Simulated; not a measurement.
# Ge8Li4Ca4, r2SCAN: a self-consistent calculation at fixed positions

Program: an electronic-structure code (development build), plane waves with its own PAW datasets. The cell is a known structure type with other elements put in, at an estimated volume, with no exact symmetry. It was generated, and needn't be a real material.

## Input

Lengths are in Å, energies in eV and positions fractional. Keys for the starting density, mixing and convergence are left out.

```yaml
crystal:
  lattice:
    - [7.91120917, 0.15045408, 0.14751462]
    - [0.0732689, 3.96356886, 0.04427344]
    - [0.19686876, 0.12132991, 10.84161591]
  atoms:
    - { symbol: Ge, position: [0.645985, 0.308811, 0.676964] }
    - { symbol: Ge, position: [0.864422, 0.756188, 0.149147] }
    - { symbol: Ge, position: [0.129273, 0.217771, 0.845279] }
    - { symbol: Ge, position: [0.346046, 0.77347, 0.324275] }
    - { symbol: Li, position: [0.988435, 0.207197, 0.614991] }
    - { symbol: Li, position: [0.495607, 0.735034, 0.104229] }
    - { symbol: Li, position: [0.523432, 0.234671, 0.866125] }
    - { symbol: Li, position: [0.995814, 0.735315, 0.368039] }
    - { symbol: Ge, position: [0.239722, 0.273925, 0.432725] }
    - { symbol: Ge, position: [0.261422, 0.653561, 0.931223] }
    - { symbol: Ge, position: [0.74261, 0.231207, 0.052094] }
    - { symbol: Ge, position: [0.760632, 0.752227, 0.569129] }
    - { symbol: Ca, position: [0.097176, 0.266756, 0.136379] }
    - { symbol: Ca, position: [0.378859, 0.769724, 0.617044] }
    - { symbol: Ca, position: [0.642791, 0.206565, 0.343537] }
    - { symbol: Ca, position: [0.866768, 0.748059, 0.853851] }
kpoints:
  mp_grid: { grid: [3, 5, 2], shift: [0.5, 0.0, 0.0] }
magnetization:
  spin_polarized: false
scf:
  occupations: { method: fermi_dirac, width: 0.0225 }
  lower_state_search: "off"
hamiltonian:
  pseudopotentials: { kind: paw }
  xc: r2scan
basis:
  ecutwfc: 500
```

## Result

- Free energy: -42537.5009 eV per cell, -2658.5938 eV per atom (its zero depends on the PAW datasets)
- Energy extrapolated to zero smearing: -42537.4955 eV per cell
- Valence electrons: 164
- k-points at the start of the run: 16
- Spin: not polarised

Electrons near each atom are the smooth valence density's integral over a sphere (radii in Å: Ge 1.40, Li 1.40, Ca 1.40). The spheres may overlap, only waves up to 11 Å⁻¹ are summed, and the values aren't ionic charges.

| Atom | Electrons |
|---|---|
| Ge 1 | 13.17 |
| Ge 2 | 13.20 |
| Ge 3 | 13.11 |
| Ge 4 | 13.07 |
| Li 5 | 2.65 |
| Li 6 | 2.64 |
| Li 7 | 2.88 |
| Li 8 | 2.69 |
| Ge 9 | 13.07 |
| Ge 10 | 13.06 |
| Ge 11 | 13.10 |
| Ge 12 | 13.08 |
| Ca 13 | 8.54 |
| Ca 14 | 8.45 |
| Ca 15 | 8.40 |
| Ca 16 | 8.49 |

Long-wave Fourier components of the smooth valence density, as its integral over the cell times exp(-iG·r), in electrons:

| h k l | d, Å | Re | Im |
|---|---|---|---|
| 0 0 1 | 10.834 | 3.82 | 0.81 |
| 1 0 0 | 7.903 | 3.74 | 2.90 |
| 1 0 1 | 6.498 | 17.9 | 1.43 |
| 1 0 -1 | 6.278 | 25.6 | 3.74 |
| 0 0 2 | 5.417 | 5.87 | 0.75 |
| 1 0 2 | 4.546 | 46.9 | -1.65 |
| 1 0 -2 | 4.395 | -42.7 | -1.48 |
| 0 1 0 | 3.961 | -4.10 | -0.61 |
| 2 0 0 | 3.952 | -43.8 | 0.68 |
| 2 0 1 | 3.756 | 17.7 | -1.52 |
| 0 1 1 | 3.746 | 3.32 | -8.85 |
| 0 1 -1 | 3.695 | -9.35 | 2.08 |
| 2 0 -1 | 3.670 | -11.5 | -0.91 |
| 0 0 3 | 3.611 | 2.25 | 2.81 |

This state isn't known to be the ground state.
